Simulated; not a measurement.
# O9Ag2Sr2Ca3, RPBE: a self-consistent calculation at fixed positions

Program: an electronic-structure code (development build), plane waves with its own PAW datasets. The cell is a known structure type with other elements put in, at an estimated volume, with no exact symmetry. It was generated, and needn't be a real material.

## Input

Lengths are in Å, energies in eV and positions fractional. Keys for the starting density, mixing and convergence are left out.

```yaml
crystal:
  lattice:
    - [2.88339372, 4.99063597, 0.02565565]
    - [-2.87408428, 4.98526182, 0.02590449]
    - [-2.87752992, 1.70093193, 7.94711153]
  atoms:
    - { symbol: O, position: [0.146139, 0.071553, 0.310751] }
    - { symbol: O, position: [0.781871, 0.843425, 0.31115] }
    - { symbol: O, position: [0.363296, 0.487594, 0.308464] }
    - { symbol: O, position: [0.206051, 0.955346, 0.681676] }
    - { symbol: O, position: [0.630957, 0.157678, 0.688498] }
    - { symbol: O, position: [0.842359, 0.531627, 0.697479] }
    - { symbol: O, position: [0.24686, 0.758747, 0.996788] }
    - { symbol: O, position: [0.002709, 0.265537, 0.998983] }
    - { symbol: O, position: [0.737947, 0.006526, 0.003516] }
    - { symbol: Ag, position: [0.070554, 0.864774, 0.198505] }
    - { symbol: Ag, position: [0.934897, 0.138401, 0.802326] }
    - { symbol: Sr, position: [0.205386, 0.590895, 0.616378] }
    - { symbol: Sr, position: [0.797559, 0.40575, 0.389999] }
    - { symbol: Ca, position: [0.361757, 0.259325, 0.100044] }
    - { symbol: Ca, position: [0.639154, 0.739675, 0.887653] }
    - { symbol: Ca, position: [0.497873, 0.996638, 0.502935] }
kpoints:
  mp_grid: { grid: [4, 4, 3], shift: [0.5, 0.0, 0.5] }
magnetization:
  spin_polarized: false
scf:
  occupations: { method: gaussian, width: 0.0619 }
  lower_state_search: "off"
hamiltonian:
  pseudopotentials: { kind: paw }
  xc: rpbe
basis:
  ecutwfc: 420
```

## Result

- Free energy: -32883.1152 eV per cell, -2055.1947 eV per atom (its zero depends on the PAW datasets)
- Energy extrapolated to zero smearing: -32883.0964 eV per cell
- Valence electrons: 142
- k-points at the start of the run: 24
- Spin: not polarised

Electrons near each atom are the smooth valence density's integral over a sphere (radii in Å: O 0.95, Ag 1.40, Sr 1.40, Ca 1.40). The spheres may overlap, only waves up to 11 Å⁻¹ are summed, and the values aren't ionic charges.

| Atom | Electrons |
|---|---|
| O 1 | 5.68 |
| O 2 | 5.67 |
| O 3 | 5.71 |
| O 4 | 5.70 |
| O 5 | 5.69 |
| O 6 | 5.72 |
| O 7 | 5.57 |
| O 8 | 5.59 |
| O 9 | 5.57 |
| Ag 10 | 18.87 |
| Ag 11 | 18.85 |
| Sr 12 | 8.20 |
| Sr 13 | 8.23 |
| Ca 14 | 8.64 |
| Ca 15 | 8.63 |
| Ca 16 | 8.67 |

Long-wave Fourier components of the smooth valence density, as its integral over the cell times exp(-iG·r), in electrons:

| h k l | d, Å | Re | Im |
|---|---|---|---|
| 0 0 1 | 7.938 | 7.78 | 0.91 |
| 1 0 0 | 4.889 | 22.2 | -0.48 |
| 0 1 1 | 4.882 | 21.4 | -0.91 |
| 1 1 0 | 4.872 | 19.5 | -1.53 |
| 1 1 1 | 4.617 | 25.1 | -0.51 |
| 1 0 -1 | 4.594 | 27.3 | 0.01 |
| 0 1 0 | 4.588 | 26.1 | -0.63 |
| 0 0 2 | 3.969 | -18.4 | 0.03 |
| 1 0 1 | 3.834 | -5.89 | -0.41 |
| 0 1 2 | 3.831 | -3.91 | -2.42 |
| 1 1 -1 | 3.804 | -6.73 | 1.18 |
| 1 1 2 | 3.462 | -1.24 | 0.22 |
| 1 0 -2 | 3.437 | -1.01 | -1.50 |
| 0 1 -1 | 3.434 | -2.80 | -0.27 |

This state isn't known to be the ground state.
